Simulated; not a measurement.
# Si4Hf4, r2SCAN with spin-orbit coupling: a self-consistent calculation at fixed positions

Program: an electronic-structure code (development build), plane waves with its own PAW datasets. The cell is a known structure type with other elements put in, at an estimated volume. It was generated, and needn't be a real material.

## Input

Lengths are in Å, energies in eV and positions fractional. Keys for the starting density, mixing and convergence are left out.

```yaml
crystal:
  lattice:
    - [7.623987, 0.0, 0.0]
    - [0.0, 3.697148, 0.0]
    - [0.0, 0.0, 5.503917]
  atoms:
    - { symbol: Si, position: [0.028, 0.25, 0.611] }
    - { symbol: Si, position: [0.472, 0.75, 0.111] }
    - { symbol: Si, position: [0.528, 0.25, 0.889] }
    - { symbol: Si, position: [0.972, 0.75, 0.389] }
    - { symbol: Hf, position: [0.18, 0.25, 0.125] }
    - { symbol: Hf, position: [0.32, 0.75, 0.625] }
    - { symbol: Hf, position: [0.68, 0.25, 0.375] }
    - { symbol: Hf, position: [0.82, 0.75, 0.875] }
kpoints:
  mp_grid: { grid: [3, 5, 3], shift: [0.5, 0.5, 0.0] }
magnetization:
  noncollinear: true
  spin_orbit: true
scf:
  occupations: { method: fermi_dirac }
hamiltonian:
  pseudopotentials: { kind: paw_fr }
  xc: r2scan
basis:
  ecutwfc: 500
```

## Result

- Free energy: -65389.9149 eV per cell, -8173.7394 eV per atom (its zero depends on the PAW datasets)
- Energy extrapolated to zero smearing: -65389.8488 eV per cell
- Valence electrons: 120
- k-points at the start of the run: 12
- Spin: spinor wavefunctions, with every site's spin moment under 0.01 μB

Electrons near each atom are the smooth valence density's integral over a sphere (radii in Å: Si 1.40, Hf 1.40). The spheres may overlap, only waves up to 11 Å⁻¹ are summed, and the values aren't ionic charges.

| Atom | Electrons |
|---|---|
| Si 1 | 3.76 |
| Si 2 | 3.76 |
| Si 3 | 3.76 |
| Si 4 | 3.76 |
| Hf 5 | 23.82 |
| Hf 6 | 23.82 |
| Hf 7 | 23.82 |
| Hf 8 | 23.82 |

Long-wave Fourier components of the smooth valence density, as its integral over the cell times exp(-iG·r), in electrons:

| h k l | d, Å | Re | Im |
|---|---|---|---|
| 1 0 1 | 4.463 | 18.7 | 0.00 |
| 1 0 -1 | 4.463 | 18.7 | 0.00 |
| 2 0 0 | 3.812 | -43.7 | 0.00 |
| 2 0 1 | 3.134 | -37.8 | 0.00 |
| 2 0 -1 | 3.134 | 37.8 | 0.00 |
| 0 1 1 | 3.069 | -46.8 | 0.00 |
| 0 1 -1 | 3.069 | 46.8 | 0.00 |
| 1 1 1 | 2.847 | -42.2 | 0.00 |
| 1 1 -1 | 2.847 | -42.2 | 0.00 |
| 1 -1 1 | 2.847 | 42.2 | 0.00 |
| 1 -1 -1 | 2.847 | 42.2 | 0.00 |
| 0 0 2 | 2.752 | 0.58 | 0.00 |
| 2 1 0 | 2.654 | -49.7 | 0.00 |
| 2 -1 0 | 2.654 | 49.7 | 0.00 |

This state isn't known to be the ground state.
